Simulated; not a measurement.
# Co4Sc2Sn2, PBE: a self-consistent calculation at fixed positions

Program: an electronic-structure code (development build), plane waves with its own PAW datasets. The cell is strained, with displaced atoms. It was generated, and needn't be a real material.

## Input

Lengths are in Å, energies in eV and positions fractional. Keys for the starting density, mixing and convergence are left out.

```yaml
crystal:
  lattice:
    - [-2.864517, 6.257529, 3.080656]
    - [3.127373, 0.074779, 3.193953]
    - [3.098265, 3.193695, 0.103887]
  atoms:
    - { symbol: Co, position: [0.110692, 0.364559, 0.288111] }
    - { symbol: Co, position: [0.625264, 0.900837, 0.221048] }
    - { symbol: Co, position: [0.378119, 0.144039, 0.753012] }
    - { symbol: Co, position: [0.861488, 0.599592, 0.759579] }
    - { symbol: Sc, position: [0.235623, 0.768553, 0.498958] }
    - { symbol: Sc, position: [0.735416, 0.23322, 0.522814] }
    - { symbol: Sn, position: [0.01541, 0.01343, 0.978663] }
    - { symbol: Sn, position: [0.497344, 0.488164, 0.032182] }
kpoints:
  mp_grid: { grid: [3, 5, 5], shift: [0.0, 0.0, 0.5] }
magnetization:
  spin_polarized: false
scf:
  occupations: { method: fermi_dirac }
  lower_state_search: "off"
hamiltonian:
  pseudopotentials: { kind: paw }
  xc: pbe
basis:
  ecutwfc: 420
```

## Result

- Free energy: -36826.9871 eV per cell, -4603.3734 eV per atom (its zero depends on the PAW datasets)
- Energy extrapolated to zero smearing: -36826.8554 eV per cell
- Valence electrons: 118
- k-points at the start of the run: 38
- Spin: not polarised

Electrons near each atom are the smooth valence density's integral over a sphere (radii in Å: Co 1.39, Sc 1.40, Sn 1.40). The spheres may overlap, only waves up to 11 Å⁻¹ are summed, and the values aren't ionic charges.

| Atom | Electrons |
|---|---|
| Co 1 | 16.82 |
| Co 2 | 16.75 |
| Co 3 | 16.85 |
| Co 4 | 16.74 |
| Sc 5 | 9.83 |
| Sc 6 | 9.89 |
| Sn 7 | 12.55 |
| Sn 8 | 12.55 |

Long-wave Fourier components of the smooth valence density, as the integral over the cell of the density times exp(-iG·r), in electrons:

| h k l | d, Å | Re | Im |
|---|---|---|---|
| 1 0 0 | 6.988 | -0.30 | 0.82 |
| 0 1 1 | 3.778 | 3.90 | 1.14 |
| 0 1 0 | 3.776 | 1.12 | -6.76 |
| 1 0 1 | 3.775 | -4.93 | 4.71 |
| 1 1 1 | 3.700 | 5.45 | -1.41 |
| 1 -1 0 | 3.584 | 2.08 | -2.14 |
| 0 0 1 | 3.537 | 4.20 | 0.96 |
| 2 0 0 | 3.494 | 4.75 | -4.06 |
| 2 0 1 | 3.141 | -21.5 | -2.63 |
| 1 1 0 | 3.110 | -21.0 | -0.87 |
| 1 -1 -1 | 3.043 | -21.4 | -2.29 |
| 2 1 1 | 2.924 | 4.25 | 3.67 |
| 2 -1 0 | 2.811 | -1.47 | -1.77 |
| 1 0 -1 | 2.767 | -2.64 | 2.15 |

This state isn't known to be the ground state. Spin polarisation was switched off, and a magnetic state may lie much lower.
